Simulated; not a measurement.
# CH4, a composed functional: a self-consistent calculation at fixed positions

Program: an electronic-structure code (development build), plane waves with its own PAW datasets. The system is an isolated atom, molecule or cluster in a periodic box.

## Input

Lengths are in Å, energies in eV and positions fractional. Keys for the starting density, mixing and convergence are left out.

```yaml
crystal:
  lattice:
    - [8.920426, 0.0, 0.0]
    - [0.0, 8.972136, 0.0]
    - [0.0, 0.0, 8.987734]
  atoms:
    - { symbol: C, position: [0.508227651, 0.505431976, 0.505514762] }
    - { symbol: H, position: [0.580387407, 0.582805782, 0.463140406] }
    - { symbol: H, position: [0.419612593, 0.558230127, 0.583529831] }
    - { symbol: H, position: [0.427746339, 0.464490649, 0.416470169] }
    - { symbol: H, position: [0.557173715, 0.417194218, 0.56770772] }
kpoints:
  mp_grid: { grid: [1, 1, 1], shift: [0.0, 0.0, 0.0] }
magnetization:
  spin_polarized: false
scf:
  occupations: { method: fermi_dirac }
  lower_state_search: "off"
hamiltonian:
  pseudopotentials: { kind: paw }
  xc: { exchange: r2scan, correlation: pbesol }
basis:
  ecutwfc: 500
```

## Result

- Free energy: -318.2171 eV per cell, -63.6434 eV per atom (its zero depends on the PAW datasets)
- Energy extrapolated to zero smearing: -318.2171 eV per cell
- Valence electrons: 8
- k-points at the start of the run: 1
- Spin: not polarised

Electrons near each atom are the smooth valence density's integral over a sphere (radii in Å: C 1.06, H 0.66). The spheres may overlap, only waves up to 11 Å⁻¹ are summed, and the values aren't ionic charges.

| Atom | Electrons |
|---|---|
| C 1 | 4.60 |
| H 2 | 0.97 |
| H 3 | 0.81 |
| H 4 | 0.83 |
| H 5 | 0.91 |

Long-wave Fourier components of the smooth valence density, as its integral over the cell times exp(-iG·r), in electrons:

| h k l | d, Å | Re | Im |
|---|---|---|---|
| 0 0 1 | 8.988 | -7.22 | 0.30 |
| 0 1 0 | 8.972 | -7.25 | 0.26 |
| 1 0 0 | 8.920 | -7.20 | 0.11 |
| 0 1 1 | 6.350 | 6.55 | -0.50 |
| 0 1 -1 | 6.350 | 6.56 | 0.00 |
| 1 0 1 | 6.331 | 6.50 | -0.45 |
| 1 0 -1 | 6.331 | 6.53 | 0.11 |
| 1 1 0 | 6.326 | 6.55 | -0.26 |
| 1 -1 0 | 6.326 | 6.53 | 0.14 |
| 1 1 1 | 5.173 | -5.91 | 0.74 |
| 1 1 -1 | 5.173 | -5.93 | -0.11 |
| 1 -1 1 | 5.173 | -5.91 | -0.05 |
| 1 -1 -1 | 5.173 | -5.96 | -0.12 |
| 0 0 2 | 4.494 | 5.32 | -0.47 |

This state isn't known to be the ground state.
